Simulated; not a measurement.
# GaMn2O3, HSE06: a self-consistent calculation at fixed positions

Program: an electronic-structure code (development build), plane waves with its own PAW datasets. The cell is a known structure type with other elements put in, at an estimated volume. It was generated, and needn't be a real material.

## Input

Lengths are in Å, energies in eV and positions fractional. Keys for the starting density, mixing and convergence are left out.

```yaml
crystal:
  lattice:
    - [0.0, 0.0, 3.25829]
    - [0.0, -4.02241, 0.0]
    - [5.030076, 2.011205, -1.629145]
  atoms:
    - { symbol: Ga, position: [0.5, 0.0, 0.0] }
    - { symbol: Mn, position: [0.1883, 0.6883, 0.3766], spin: 4.5 }
    - { symbol: Mn, position: [0.8117, 0.3117, 0.6234], spin: -4.5 }
    - { symbol: O, position: [0.203, 0.203, 0.406] }
    - { symbol: O, position: [0.797, 0.797, 0.594] }
    - { symbol: O, position: [0.0, 0.5, 0.0] }
kpoints:
  mp_grid: { grid: [4, 3, 2], shift: [0, 0, 0] }
magnetization:
  spin_polarized: true
scf:
  occupations: { method: fermi_dirac }
hamiltonian:
  pseudopotentials: { kind: paw }
  xc: hse06
basis:
  ecutwfc: 420
```

## Result

The hybrid ran on the mesh above. Its free energy and density were then corrected to a 6×5×4 mesh, by adding the change that a PBE run showed between the two meshes.

- Free energy: -13280.8323 eV per cell, -2213.4721 eV per atom (its zero depends on the PAW datasets)
- Valence electrons: 61
- k-points at the start of the run: 14
- Spin: collinear
- Total spin moment of the cell: about 0.0 μB

Electrons near each atom are the smooth valence density's integral over a sphere (radii in Å: Ga 1.40, Mn 1.40, O 0.95). The spheres may overlap, only waves up to 11 Å⁻¹ are summed, and the values aren't ionic charges. The spin moments are the program's own, from other spheres that don't overlap.

| Atom | Electrons | Spin moment, μB |
|---|---|---|
| Ga 1 | 11.65 | 0.00 |
| Mn 2 | 15.11 | 3.55 |
| Mn 3 | 15.11 | -3.55 |
| O 4 | 5.83 | -0.08 |
| O 5 | 5.83 | 0.08 |
| O 6 | 5.75 | 0.00 |

Long-wave Fourier components of the smooth valence density, as its integral over the cell times exp(-iG·r), in electrons:

| h k l | d, Å | Re | Im |
|---|---|---|---|
| 0 0 1 | 5.030 | -10.6 | 0.00 |
| 0 1 0 | 3.735 | -0.80 | 0.00 |
| 0 1 -1 | 3.735 | -0.80 | 0.00 |
| 1 0 0 | 3.100 | 6.03 | 0.00 |
| 1 0 -1 | 3.100 | 6.03 | 0.00 |
| 0 1 1 | 2.576 | 15.2 | 0.00 |
| 0 1 -2 | 2.576 | 15.2 | 0.00 |
| 1 1 -1 | 2.532 | -22.7 | 0.00 |
| 1 -1 0 | 2.532 | -22.7 | 0.00 |
| 0 0 2 | 2.515 | 15.6 | 0.00 |
| 1 0 1 | 2.337 | -25.8 | 0.00 |
| 1 0 -2 | 2.337 | -25.8 | 0.00 |
| 1 1 0 | 2.261 | -5.01 | 0.00 |
| 1 1 -2 | 2.261 | -5.01 | 0.00 |

This state isn't known to be the ground state.
